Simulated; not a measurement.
# Ti8O23Sr8, r2SCAN: a self-consistent calculation at fixed positions

Program: an electronic-structure code (development build), plane waves with its own PAW datasets. The cell is a crystal's, with a point defect. It was generated, and needn't be a real material.

## Input

Lengths are in Å, energies in eV and positions fractional. Keys for the starting density, mixing and convergence are left out.

```yaml
crystal:
  lattice:
    - [7.79763816, 0.0, 0.0]
    - [0.0, 7.79763816, 0.0]
    - [0.0, 0.0, 7.79763816]
  atoms:
    - { symbol: Ti, position: [0.0, 0.0, 0.0] }
    - { symbol: Ti, position: [0.0, 0.0, 0.5] }
    - { symbol: Ti, position: [0.0, 0.5, 0.0] }
    - { symbol: Ti, position: [0.0, 0.5, 0.5] }
    - { symbol: Ti, position: [0.5, 0.0, 0.0] }
    - { symbol: Ti, position: [0.5, 0.0, 0.5] }
    - { symbol: Ti, position: [0.5, 0.5, 0.00929712] }
    - { symbol: Ti, position: [0.5, 0.5, 0.49070288] }
    - { symbol: O, position: [0.25, 0.0, 0.0] }
    - { symbol: O, position: [0.25, 0.0, 0.5] }
    - { symbol: O, position: [0.25, 0.5, 0.0] }
    - { symbol: O, position: [0.25, 0.5, 0.5] }
    - { symbol: O, position: [0.75, 0.0, 0.0] }
    - { symbol: O, position: [0.75, 0.0, 0.5] }
    - { symbol: O, position: [0.75, 0.5, 0.0] }
    - { symbol: O, position: [0.75, 0.5, 0.5] }
    - { symbol: O, position: [0.0, 0.25, 0.0] }
    - { symbol: O, position: [0.0, 0.25, 0.5] }
    - { symbol: O, position: [0.0, 0.75, 0.0] }
    - { symbol: O, position: [0.0, 0.75, 0.5] }
    - { symbol: O, position: [0.5, 0.25, 0.0] }
    - { symbol: O, position: [0.5, 0.25, 0.5] }
    - { symbol: O, position: [0.5, 0.75, 0.0] }
    - { symbol: O, position: [0.5, 0.75, 0.5] }
    - { symbol: O, position: [0.0, 0.0, 0.25] }
    - { symbol: O, position: [0.0, 0.0, 0.75] }
    - { symbol: O, position: [0.0, 0.5, 0.25] }
    - { symbol: O, position: [0.0, 0.5, 0.75] }
    - { symbol: O, position: [0.5, 0.0, 0.25] }
    - { symbol: O, position: [0.5, 0.0, 0.75] }
    - { symbol: O, position: [0.5, 0.5, 0.25] }
    - { symbol: Sr, position: [0.25, 0.25, 0.25] }
    - { symbol: Sr, position: [0.25, 0.25, 0.75] }
    - { symbol: Sr, position: [0.25, 0.75, 0.25] }
    - { symbol: Sr, position: [0.25, 0.75, 0.75] }
    - { symbol: Sr, position: [0.75, 0.25, 0.25] }
    - { symbol: Sr, position: [0.75, 0.25, 0.75] }
    - { symbol: Sr, position: [0.75, 0.75, 0.25] }
    - { symbol: Sr, position: [0.75, 0.75, 0.75] }
kpoints:
  mp_grid: { grid: [3, 3, 3], shift: [0.5, 0.5, 0.5] }
magnetization:
  spin_polarized: true
  initial_magnetization: 2.0
scf:
  occupations: { method: fermi_dirac, width: 0.0113 }
hamiltonian:
  pseudopotentials: { kind: paw }
  xc: r2scan
basis:
  ecutwfc: 500
```

## Result

- Free energy: -61625.5831 eV per cell, -1580.1432 eV per atom (its zero depends on the PAW datasets)
- Energy extrapolated to zero smearing: -61625.5819 eV per cell
- Valence electrons: 314
- k-points at the start of the run: 14 (the crystal's symmetry wasn't imposed)
- Spin: collinear

Electrons near each atom are the smooth valence density's integral over a sphere (radii in Å: Ti 1.40, O 0.95, Sr 1.40). The spheres may overlap, only waves up to 11 Å⁻¹ are summed, and the values aren't ionic charges. The spin moments are the program's own, from other spheres that don't overlap.

| Atom | Electrons | Spin moment, μB |
|---|---|---|
| Ti 1 | 12.05 | -0.02 |
| Ti 2 | 12.05 | -0.02 |
| Ti 3 | 12.07 | -0.09 |
| Ti 4 | 12.07 | -0.09 |
| Ti 5 | 12.07 | -0.09 |
| Ti 6 | 12.07 | -0.09 |
| Ti 7 | 11.94 | -0.26 |
| Ti 8 | 11.94 | -0.26 |
| O 9 | 5.78 | 0.00 |
| O 10 | 5.78 | 0.00 |
| O 11 | 5.78 | 0.00 |
| O 12 | 5.78 | 0.00 |
| O 13 | 5.78 | 0.00 |
| O 14 | 5.78 | 0.00 |
| O 15 | 5.78 | 0.00 |
| O 16 | 5.78 | 0.00 |
| O 17 | 5.78 | 0.00 |
| O 18 | 5.78 | 0.00 |
| O 19 | 5.78 | 0.00 |
| O 20 | 5.78 | 0.00 |
| O 21 | 5.78 | 0.00 |
| O 22 | 5.78 | 0.00 |
| O 23 | 5.78 | 0.00 |
| O 24 | 5.78 | 0.00 |
| O 25 | 5.78 | 0.00 |
| O 26 | 5.78 | 0.00 |
| O 27 | 5.78 | 0.01 |
| O 28 | 5.78 | 0.00 |
| O 29 | 5.78 | 0.01 |
| O 30 | 5.78 | 0.00 |
| O 31 | 5.82 | -0.01 |
| Sr 32 | 8.05 | 0.00 |
| Sr 33 | 8.05 | -0.01 |
| Sr 34 | 8.05 | 0.00 |
| Sr 35 | 8.05 | -0.01 |
| Sr 36 | 8.05 | 0.00 |
| Sr 37 | 8.05 | -0.01 |
| Sr 38 | 8.05 | 0.00 |
| Sr 39 | 8.05 | -0.01 |

Long-wave Fourier components of the smooth valence density, as its integral over the cell times exp(-iG·r), in electrons:

| h k l | d, Å | Re | Im |
|---|---|---|---|
| 0 0 1 | 7.798 | 0.00 | -7.09 |
| 0 1 0 | 7.798 | 5.86 | 0.00 |
| 1 0 0 | 7.798 | 5.86 | 0.00 |
| 0 1 1 | 5.514 | 0.00 | 6.76 |
| 0 1 -1 | 5.514 | 0.00 | -6.76 |
| 1 0 1 | 5.514 | 0.00 | 6.76 |
| 1 0 -1 | 5.514 | 0.00 | -6.76 |
| 1 1 0 | 5.514 | -5.65 | 0.00 |
| 1 -1 0 | 5.514 | -5.65 | 0.00 |
| 1 1 1 | 4.502 | 0.00 | -6.45 |
| 1 1 -1 | 4.502 | 0.00 | 6.45 |
| 1 -1 1 | 4.502 | 0.00 | -6.45 |
| 1 -1 -1 | 4.502 | 0.00 | 6.45 |
| 0 0 2 | 3.899 | 66.2 | 0.00 |

This state isn't known to be the ground state.
